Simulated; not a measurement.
# S8InFeRb4, a composed functional: a self-consistent calculation at fixed positions

Program: an electronic-structure code (development build), plane waves with its own PAW datasets. The cell is a known structure type with other elements put in, at an estimated volume. It was generated, and needn't be a real material.

## Input

Lengths are in Å, energies in eV and positions fractional. Keys for the starting density, mixing and convergence are left out.

```yaml
crystal:
  lattice:
    - [0.0, 5.794716, 5.794716]
    - [5.794716, 0.0, 5.794716]
    - [5.794716, 5.794716, 0.0]
  atoms:
    - { symbol: S, position: [0.6148, 0.6148, 0.6148] }
    - { symbol: S, position: [0.1556, 0.6148, 0.6148] }
    - { symbol: S, position: [0.6148, 0.6148, 0.1556] }
    - { symbol: S, position: [0.6148, 0.1556, 0.6148] }
    - { symbol: S, position: [0.1317, 0.1317, 0.1317] }
    - { symbol: S, position: [0.6049, 0.1317, 0.1317] }
    - { symbol: S, position: [0.1317, 0.1317, 0.6049] }
    - { symbol: S, position: [0.1317, 0.6049, 0.1317] }
    - { symbol: In, position: [0.75, 0.75, 0.75] }
    - { symbol: Fe, position: [0.0, 0.0, 0.0] }
    - { symbol: Rb, position: [0.3749, 0.3749, 0.3749] }
    - { symbol: Rb, position: [0.8753, 0.3749, 0.3749] }
    - { symbol: Rb, position: [0.3749, 0.3749, 0.8753] }
    - { symbol: Rb, position: [0.3749, 0.8753, 0.3749] }
kpoints:
  mp_grid: { grid: [3, 3, 3], shift: [0.0, 0.0, 0.0] }
magnetization:
  spin_polarized: false
scf:
  occupations: { method: fermi_dirac }
  lower_state_search: "off"
hamiltonian:
  pseudopotentials: { kind: paw }
  xc: { exchange: r2scan, correlation: pbe }
basis:
  ecutwfc: 500
```

## Result

- Free energy: -30446.3586 eV per cell, -2174.7399 eV per atom (its zero depends on the PAW datasets)
- Energy extrapolated to zero smearing: -30446.0430 eV per cell
- Valence electrons: 113
- k-points at the start of the run: 4
- Spin: not polarised

Electrons near each atom are the smooth valence density's integral over a sphere (radii in Å: S 1.32, In 1.40, Fe 1.40, Rb 1.40). The spheres may overlap, only waves up to 11 Å⁻¹ are summed, and the values aren't ionic charges.

| Atom | Electrons |
|---|---|
| S 1 | 5.18 |
| S 2 | 5.18 |
| S 3 | 5.18 |
| S 4 | 5.18 |
| S 5 | 5.10 |
| S 6 | 5.10 |
| S 7 | 5.10 |
| S 8 | 5.10 |
| In 9 | 11.12 |
| Fe 10 | 14.76 |
| Rb 11 | 7.68 |
| Rb 12 | 7.68 |
| Rb 13 | 7.68 |
| Rb 14 | 7.68 |

Long-wave Fourier components of the smooth valence density, as its integral over the cell times exp(-iG·r), in electrons:

| h k l | d, Å | Re | Im |
|---|---|---|---|
| 0 0 1 | 6.691 | 1.75 | -1.53 |
| 0 1 0 | 6.691 | 1.75 | -1.53 |
| 1 0 0 | 6.691 | 1.75 | -1.53 |
| 1 1 1 | 6.691 | 1.75 | 1.53 |
| 0 1 1 | 5.795 | 4.34 | 0.00 |
| 1 0 1 | 5.795 | 4.34 | 0.00 |
| 1 1 0 | 5.795 | 4.34 | 0.00 |
| 0 1 -1 | 4.098 | 22.3 | 0.00 |
| 1 0 -1 | 4.098 | 22.3 | 0.00 |
| 1 1 2 | 4.098 | 22.3 | 0.00 |
| 1 2 1 | 4.098 | 22.3 | 0.00 |
| 1 -1 0 | 4.098 | 22.3 | 0.00 |
| 2 1 1 | 4.098 | 22.3 | 0.00 |
| 0 1 2 | 3.494 | 18.6 | -15.0 |

This state isn't known to be the ground state.
